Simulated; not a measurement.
# Pt4P4, PBE: a self-consistent calculation at fixed positions

Program: an electronic-structure code (development build), plane waves with its own PAW datasets. The cell is disordered. It was generated, and needn't be a real material.

## Input

Lengths are in Å, energies in eV and positions fractional. Keys for the starting density, mixing and convergence are left out.

```yaml
crystal:
  lattice:
    - [5.223984, -0.730803, 0.036862]
    - [0.802947, 4.982777, -0.247505]
    - [-0.289306, -0.19242, 4.678442]
  atoms:
    - { symbol: Pt, position: [0.821293, 0.859013, 0.987783] }
    - { symbol: Pt, position: [0.67031, 0.37099, 0.075621] }
    - { symbol: Pt, position: [0.181945, 0.471071, 0.914216] }
    - { symbol: Pt, position: [0.620826, 0.110421, 0.544102] }
    - { symbol: P, position: [0.141206, 0.960503, 0.635335] }
    - { symbol: P, position: [0.311184, 0.004048, 0.113695] }
    - { symbol: P, position: [0.478416, 0.641282, 0.570872] }
    - { symbol: P, position: [0.066739, 0.338243, 0.393688] }
kpoints:
  mp_grid: { grid: [4, 4, 4], shift: [0.0, 0.5, 0.0] }
magnetization:
  spin_polarized: false
scf:
  occupations: { method: fermi_dirac }
  lower_state_search: "off"
hamiltonian:
  pseudopotentials: { kind: paw }
  xc: pbe
basis:
  ecutwfc: 420
```

## Result

- Free energy: -53112.8852 eV per cell, -6639.1106 eV per atom (its zero depends on the PAW datasets)
- Energy extrapolated to zero smearing: -53112.8089 eV per cell
- Valence electrons: 92
- k-points at the start of the run: 32
- Spin: not polarised

Electrons near each atom are the smooth valence density's integral over a sphere (radii in Å: Pt 1.40, P 1.39). The spheres may overlap, only waves up to 11 Å⁻¹ are summed, and the values aren't ionic charges.

| Atom | Electrons |
|---|---|
| Pt 1 | 17.04 |
| Pt 2 | 17.08 |
| Pt 3 | 17.11 |
| Pt 4 | 17.08 |
| P 5 | 4.75 |
| P 6 | 4.64 |
| P 7 | 4.51 |
| P 8 | 4.72 |

Long-wave Fourier components of the smooth valence density, as its integral over the cell times exp(-iG·r), in electrons:

| h k l | d, Å | Re | Im |
|---|---|---|---|
| 1 0 0 | 5.268 | -4.75 | 15.6 |
| 0 1 0 | 5.028 | -1.26 | -10.9 |
| 0 0 1 | 4.663 | 20.6 | 5.55 |
| 1 1 0 | 3.666 | -1.13 | 24.5 |
| 1 -1 0 | 3.609 | -6.10 | 3.98 |
| 0 1 -1 | 3.600 | -13.0 | 5.68 |
| 1 0 -1 | 3.575 | 4.90 | 0.83 |
| 1 0 1 | 3.414 | 18.5 | 6.05 |
| 0 1 1 | 3.263 | -19.6 | 7.50 |
| 1 1 -1 | 3.040 | 9.22 | 11.8 |
| 1 -1 1 | 2.909 | 4.13 | -1.56 |
| 1 -1 -1 | 2.802 | 22.8 | -0.13 |
| 1 1 1 | 2.747 | -9.52 | -0.48 |
| 2 0 0 | 2.634 | -16.0 | -18.1 |

This state isn't known to be the ground state.
